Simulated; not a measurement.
# TiS2Zr, a composed functional: a self-consistent calculation at fixed positions

Program: an electronic-structure code (development build), plane waves with its own PAW datasets. The cell is a known structure type with other elements put in, then strained and with its atoms displaced. It was generated, and needn't be a real material.

## Input

Lengths are in Å, energies in eV and positions fractional. Keys for the starting density, mixing and convergence are left out.

```yaml
crystal:
  lattice:
    - [1.85456, 3.159645, -0.005313]
    - [-1.832506, 3.146912, -0.009767]
    - [0.007967, -0.015576, 6.475373]
  atoms:
    - { symbol: Ti, position: [0.002975, 0.967035, 0.975432] }
    - { symbol: S, position: [0.376115, 0.250499, 0.177535] }
    - { symbol: S, position: [0.805272, 0.66633, 0.771176] }
    - { symbol: Zr, position: [0.113485, 0.910618, 0.479323] }
kpoints:
  mp_grid: { grid: [6, 6, 3], shift: [0.0, 0.5, 0.5] }
magnetization:
  spin_polarized: false
scf:
  occupations: { method: gaussian, width: 0.096 }
  lower_state_search: "off"
hamiltonian:
  pseudopotentials: { kind: paw }
  xc: { exchange: r2scan, correlation: pbesol }
basis:
  ecutwfc: 500
```

## Result

- Free energy: -8531.5278 eV per cell, -2132.8819 eV per atom (its zero depends on the PAW datasets)
- Energy extrapolated to zero smearing: -8531.5190 eV per cell
- Valence electrons: 36
- k-points at the start of the run: 54
- Spin: not polarised

Electrons near each atom are the smooth valence density's integral over a sphere (radii in Å: Ti 1.40, S 1.32, Zr 1.40). The spheres may overlap, only waves up to 11 Å⁻¹ are summed, and the values aren't ionic charges.

| Atom | Electrons |
|---|---|
| Ti 1 | 11.29 |
| S 2 | 5.56 |
| S 3 | 5.73 |
| Zr 4 | 9.89 |

Long-wave Fourier components of the smooth valence density, as its integral over the cell times exp(-iG·r), in electrons:

| h k l | d, Å | Re | Im |
|---|---|---|---|
| 0 0 1 | 6.475 | 3.36 | 0.80 |
| 0 0 2 | 3.238 | 8.78 | 2.40 |
| 1 0 0 | 3.193 | 11.4 | -3.52 |
| 0 1 0 | 3.173 | 11.3 | 4.53 |
| 1 1 0 | 3.153 | 8.68 | 2.13 |
| 1 0 -1 | 2.864 | 6.43 | 0.12 |
| 1 0 1 | 2.863 | -2.09 | 6.03 |
| 0 1 -1 | 2.855 | 6.11 | -1.57 |
| 0 1 1 | 2.844 | -2.08 | -2.98 |
| 1 1 -1 | 2.840 | -1.21 | 3.35 |
| 1 1 1 | 2.830 | 1.87 | 2.35 |
| 1 0 -2 | 2.274 | 8.83 | -6.66 |
| 1 0 2 | 2.273 | 7.98 | 0.17 |
| 0 1 -2 | 2.271 | 11.5 | 0.50 |

This state isn't known to be the ground state.
